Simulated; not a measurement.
# Cl2SbTl, r2SCAN: a self-consistent calculation at fixed positions

Program: an electronic-structure code (development build), plane waves with its own PAW datasets. The cell is a known structure type with other elements put in, then strained and with its atoms displaced. It was generated, and needn't be a real material.

## Input

Lengths are in Å, energies in eV and positions fractional. Keys for the starting density, mixing and convergence are left out.

```yaml
crystal:
  lattice:
    - [2.161788, 3.786681, -0.006632]
    - [-2.152951, 3.781579, -0.018174]
    - [0.017316, -2.547892, 7.630453]
  atoms:
    - { symbol: Cl, position: [0.263656, 0.222224, 0.711281] }
    - { symbol: Cl, position: [0.769695, 0.79597, 0.285901] }
    - { symbol: Sb, position: [0.54642, 0.517994, 0.511799] }
    - { symbol: Tl, position: [0.031931, 0.024087, 0.997248] }
kpoints:
  mp_grid: { grid: [5, 5, 3], shift: [0.5, 0.5, 0.0] }
magnetization:
  spin_polarized: false
scf:
  occupations: { method: fermi_dirac }
  lower_state_search: "off"
hamiltonian:
  pseudopotentials: { kind: paw }
  xc: r2scan
basis:
  ecutwfc: 500
```

## Result

- Free energy: -20125.7832 eV per cell, -5031.4458 eV per atom (its zero depends on the PAW datasets)
- Energy extrapolated to zero smearing: -20125.7355 eV per cell
- Valence electrons: 42
- k-points at the start of the run: 38
- Spin: not polarised

Electrons near each atom are the smooth valence density's integral over a sphere (radii in Å: Cl 1.28, Sb 1.40, Tl 1.40). The spheres may overlap, only waves up to 11 Å⁻¹ are summed, and the values aren't ionic charges.

| Atom | Electrons |
|---|---|
| Cl 1 | 6.15 |
| Cl 2 | 6.14 |
| Sb 3 | 12.76 |
| Tl 4 | 11.12 |

Long-wave Fourier components of the smooth valence density, as its integral over the cell times exp(-iG·r), in electrons:

| h k l | d, Å | Re | Im |
|---|---|---|---|
| 0 0 1 | 7.622 | -4.88 | 1.15 |
| 0 0 2 | 3.811 | 10.5 | -1.37 |
| 1 1 -1 | 3.737 | -2.02 | 0.28 |
| 1 0 0 | 3.704 | -1.45 | 1.28 |
| 0 1 0 | 3.691 | 0.08 | -0.18 |
| 1 1 0 | 3.585 | 8.58 | -5.38 |
| 0 1 -1 | 3.567 | 9.43 | -1.18 |
| 1 0 -1 | 3.564 | 9.32 | -2.93 |
| 1 1 -2 | 3.165 | 22.8 | -6.34 |
| 1 0 1 | 3.139 | 22.8 | -5.25 |
| 0 1 1 | 3.121 | 22.8 | -2.99 |
| 0 1 -2 | 2.909 | -0.41 | -1.66 |
| 1 1 1 | 2.906 | 1.82 | 1.28 |
| 1 0 -2 | 2.899 | 0.92 | -0.71 |

This state isn't known to be the ground state.
